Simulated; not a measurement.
# PbTiO3, r2SCANh: a self-consistent calculation at fixed positions

Program: an electronic-structure code (development build), plane waves with its own PAW datasets. The cell is strained, with displaced atoms. It was generated, and needn't be a real material.

## Input

Lengths are in Å, energies in eV and positions fractional. Keys for the starting density, mixing and convergence are left out.

```yaml
crystal:
  lattice:
    - [3.89423, 0.045577, -0.130124]
    - [0.045577, 3.951548, -0.016686]
    - [-0.130124, -0.016686, 4.01905]
  atoms:
    - { symbol: Pb, position: [0.012426, 0.99761, 0.006473] }
    - { symbol: Ti, position: [0.497283, 0.516707, 0.490226], spin: 1.0 }
    - { symbol: O, position: [0.010717, 0.508216, 0.502526] }
    - { symbol: O, position: [0.499213, 0.007439, 0.499977] }
    - { symbol: O, position: [0.509093, 0.487867, 0.001669] }
kpoints:
  mp_grid: { grid: [3, 3, 3], shift: [0, 0, 0] }
magnetization:
  spin_polarized: true
scf:
  occupations: { method: fermi_dirac }
hamiltonian:
  pseudopotentials: { kind: paw }
  xc: r2scanh
basis:
  ecutwfc: 500
```

## Result

The hybrid ran on the mesh above. Its free energy and density were then corrected to a 5×5×5 mesh, by adding the change that an r2SCAN run showed between the two meshes.

- Free energy: -16133.4158 eV per cell, -3226.6832 eV per atom (its zero depends on the PAW datasets)
- Valence electrons: 44
- k-points at the start of the run: 14
- Spin: collinear, with every site's spin moment under 0.01 μB

Electrons near each atom are the smooth valence density's integral over a sphere (radii in Å: Pb 1.40, Ti 1.40, O 0.95). The spheres may overlap, only waves up to 11 Å⁻¹ are summed, and the values aren't ionic charges.

| Atom | Electrons |
|---|---|
| Pb 1 | 11.76 |
| Ti 2 | 11.78 |
| O 3 | 5.76 |
| O 4 | 5.74 |
| O 5 | 5.72 |

Long-wave Fourier components of the smooth valence density, as the integral over the cell of the density times exp(-iG·r), in electrons:

| h k l | d, Å | Re | Im |
|---|---|---|---|
| 0 0 1 | 4.012 | -4.33 | -0.89 |
| 0 1 0 | 3.951 | -4.27 | 0.67 |
| 1 0 0 | 3.887 | -4.36 | -0.95 |
| 1 0 -1 | 2.888 | 9.58 | -0.11 |
| 0 1 -1 | 2.825 | 9.30 | -1.08 |
| 0 1 1 | 2.805 | 9.31 | -0.84 |
| 1 1 0 | 2.803 | 9.30 | -0.24 |
| 1 -1 0 | 2.740 | 8.98 | -0.53 |
| 1 0 1 | 2.705 | 8.93 | 0.41 |
| 1 1 -1 | 2.357 | 11.1 | 0.30 |
| 1 -1 -1 | 2.307 | 10.8 | -0.89 |
| 1 1 1 | 2.243 | 10.3 | -0.99 |
| 1 -1 1 | 2.220 | 10.2 | -2.11 |
| 0 0 2 | 2.006 | 18.3 | 0.07 |

This state isn't known to be the ground state. A hybrid can settle in a wrong state on a partly filled d or f shell, so these values are doubtful.
